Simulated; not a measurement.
# Li4Ge6Gd6, r2SCAN: a self-consistent calculation at fixed positions

Program: an electronic-structure code (development build), plane waves with its own PAW datasets. The cell is a known structure type with other elements put in, at an estimated volume. It was generated, and needn't be a real material.

## Input

Lengths are in Å, energies in eV and positions fractional. Keys for the starting density, mixing and convergence are left out.

```yaml
crystal:
  lattice:
    - [4.14360222, 0.0, 0.0]
    - [2.0718006, -5.48171662, 0.0]
    - [0.0, 0.0, -14.70711821]
  atoms:
    - { symbol: Li, position: [0.711, 0.578, 0.92] }
    - { symbol: Li, position: [0.289, 0.422, 0.42] }
    - { symbol: Li, position: [0.289, 0.422, 0.08] }
    - { symbol: Li, position: [0.711, 0.578, 0.58] }
    - { symbol: Ge, position: [0.127, 0.746, 0.956] }
    - { symbol: Ge, position: [0.873, 0.254, 0.456] }
    - { symbol: Ge, position: [0.873, 0.254, 0.044] }
    - { symbol: Ge, position: [0.127, 0.746, 0.544] }
    - { symbol: Gd, position: [0.428, 0.144, 0.895] }
    - { symbol: Gd, position: [0.572, 0.856, 0.395] }
    - { symbol: Gd, position: [0.572, 0.856, 0.105] }
    - { symbol: Gd, position: [0.428, 0.144, 0.605] }
    - { symbol: Gd, position: [0.138, 0.724, 0.75] }
    - { symbol: Gd, position: [0.862, 0.276, 0.25] }
    - { symbol: Ge, position: [0.836, 0.328, 0.75] }
    - { symbol: Ge, position: [0.164, 0.672, 0.25] }
kpoints:
  mp_grid: { grid: [5, 4, 2], shift: [0.0, 0.5, 0.0] }
magnetization:
  spin_polarized: false
scf:
  occupations: { method: fermi_dirac }
  lower_state_search: standard
hamiltonian:
  pseudopotentials: { kind: paw }
  xc: r2scan
basis:
  ecutwfc: 500
```

## Result

- Free energy: -82677.3599 eV per cell, -5167.3350 eV per atom (its zero depends on the PAW datasets)
- Energy extrapolated to zero smearing: -82676.9715 eV per cell
- Valence electrons: 204
- k-points at the start of the run: 20
- Spin: not polarised

Electrons near each atom are the smooth valence density's integral over a sphere (radii in Å: Li 1.40, Ge 1.40, Gd 1.40). The spheres may overlap, only waves up to 11 Å⁻¹ are summed, and the values aren't ionic charges.

| Atom | Electrons |
|---|---|
| Li 1 | 3.21 |
| Li 2 | 3.21 |
| Li 3 | 3.21 |
| Li 4 | 3.21 |
| Ge 5 | 13.10 |
| Ge 6 | 13.10 |
| Ge 7 | 13.10 |
| Ge 8 | 13.10 |
| Gd 9 | 15.86 |
| Gd 10 | 15.86 |
| Gd 11 | 15.86 |
| Gd 12 | 15.86 |
| Gd 13 | 15.85 |
| Gd 14 | 15.85 |
| Ge 15 | 13.04 |
| Ge 16 | 13.04 |

Long-wave Fourier components of the smooth valence density, as its integral over the cell times exp(-iG·r), in electrons:

| h k l | d, Å | Re | Im |
|---|---|---|---|
| 0 0 2 | 7.354 | 8.03 | 0.00 |
| 0 1 0 | 5.482 | 9.96 | 0.00 |
| 0 1 1 | 5.136 | 5.44 | 0.00 |
| 0 1 -1 | 5.136 | -5.44 | 0.00 |
| 0 1 2 | 4.395 | 18.5 | 0.00 |
| 0 1 -2 | 4.395 | 18.5 | 0.00 |
| 1 0 0 | 3.876 | 11.4 | 0.00 |
| 1 1 0 | 3.876 | 11.4 | 0.00 |
| 1 0 1 | 3.748 | 17.9 | 0.00 |
| 1 0 -1 | 3.748 | -17.9 | 0.00 |
| 1 1 1 | 3.748 | -17.9 | 0.00 |
| 1 1 -1 | 3.748 | 17.9 | 0.00 |
| 0 0 4 | 3.677 | 19.0 | 0.00 |
| 0 1 3 | 3.654 | 3.96 | 0.00 |

This state isn't known to be the ground state.
